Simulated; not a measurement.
# W2Y2Si2, a composed functional: a self-consistent calculation at fixed positions

Program: an electronic-structure code (development build), plane waves with its own PAW datasets. The cell is a known structure type with other elements put in, then strained and with its atoms displaced. It was generated, and needn't be a real material.

## Input

Lengths are in Å, energies in eV and positions fractional. Keys for the starting density, mixing and convergence are left out.

```yaml
crystal:
  lattice:
    - [4.023103, 0.155082, 0.024881]
    - [1.674758, -8.342235, 0.009188]
    - [-0.024107, -0.001451, -3.541467]
  atoms:
    - { symbol: W, position: [0.937208, 0.17947, 0.785261] }
    - { symbol: W, position: [0.102918, 0.812975, 0.248617] }
    - { symbol: "Y", position: [0.304414, 0.389233, 0.248831] }
    - { symbol: "Y", position: [0.704461, 0.612158, 0.735874] }
    - { symbol: Si, position: [0.465869, 0.064345, 0.28965] }
    - { symbol: Si, position: [0.523205, 0.92589, 0.755984] }
kpoints:
  mp_grid: { grid: [3, 1, 4], shift: [0, 0, 0] }
magnetization:
  spin_polarized: false
scf:
  occupations: { method: fermi_dirac }
hamiltonian:
  pseudopotentials: { kind: paw }
  xc:
    exchange: pbe
    correlation: pbe
    exx: { coeff: 0.227, omega: 0.13 }
basis:
  ecutwfc: 420
```

## Result

The hybrid ran on the mesh above. Its free energy and density were then corrected to a 5×2×5 mesh, by adding the change that a PBE run showed between the two meshes.

- Free energy: -29741.1404 eV per cell, -4956.8567 eV per atom (its zero depends on the PAW datasets)
- Valence electrons: 58
- k-points at the start of the run: 7
- Spin: not polarised

Electrons near each atom are the smooth valence density's integral over a sphere (radii in Å: W 1.40, Y 1.40, Si 1.40). The spheres may overlap, only waves up to 11 Å⁻¹ are summed, and the values aren't ionic charges.

| Atom | Electrons |
|---|---|
| W 1 | 12.10 |
| W 2 | 12.14 |
| Y 3 | 9.02 |
| Y 4 | 9.05 |
| Si 5 | 3.99 |
| Si 6 | 4.02 |

Long-wave Fourier components of the smooth valence density, as its integral over the cell times exp(-iG·r), in electrons:

| h k l | d, Å | Re | Im |
|---|---|---|---|
| 0 1 0 | 8.401 | 1.56 | 0.51 |
| 0 2 0 | 4.200 | -8.30 | -0.49 |
| 1 0 0 | 3.975 | 8.22 | -2.13 |
| 1 1 0 | 3.836 | 6.10 | -1.63 |
| 0 0 1 | 3.541 | 1.14 | -0.18 |
| 1 -1 0 | 3.391 | 5.95 | 0.04 |
| 0 1 1 | 3.263 | 6.72 | -1.43 |
| 0 1 -1 | 3.263 | -5.03 | -2.04 |
| 1 2 0 | 3.147 | 4.59 | -0.28 |
| 0 3 0 | 2.800 | -6.78 | -0.90 |
| 0 2 1 | 2.708 | 16.0 | -0.01 |
| 0 2 -1 | 2.707 | -18.3 | -0.86 |
| 1 -2 0 | 2.682 | -21.4 | 2.27 |
| 1 0 -1 | 2.661 | 16.6 | -0.73 |

This state isn't known to be the ground state.
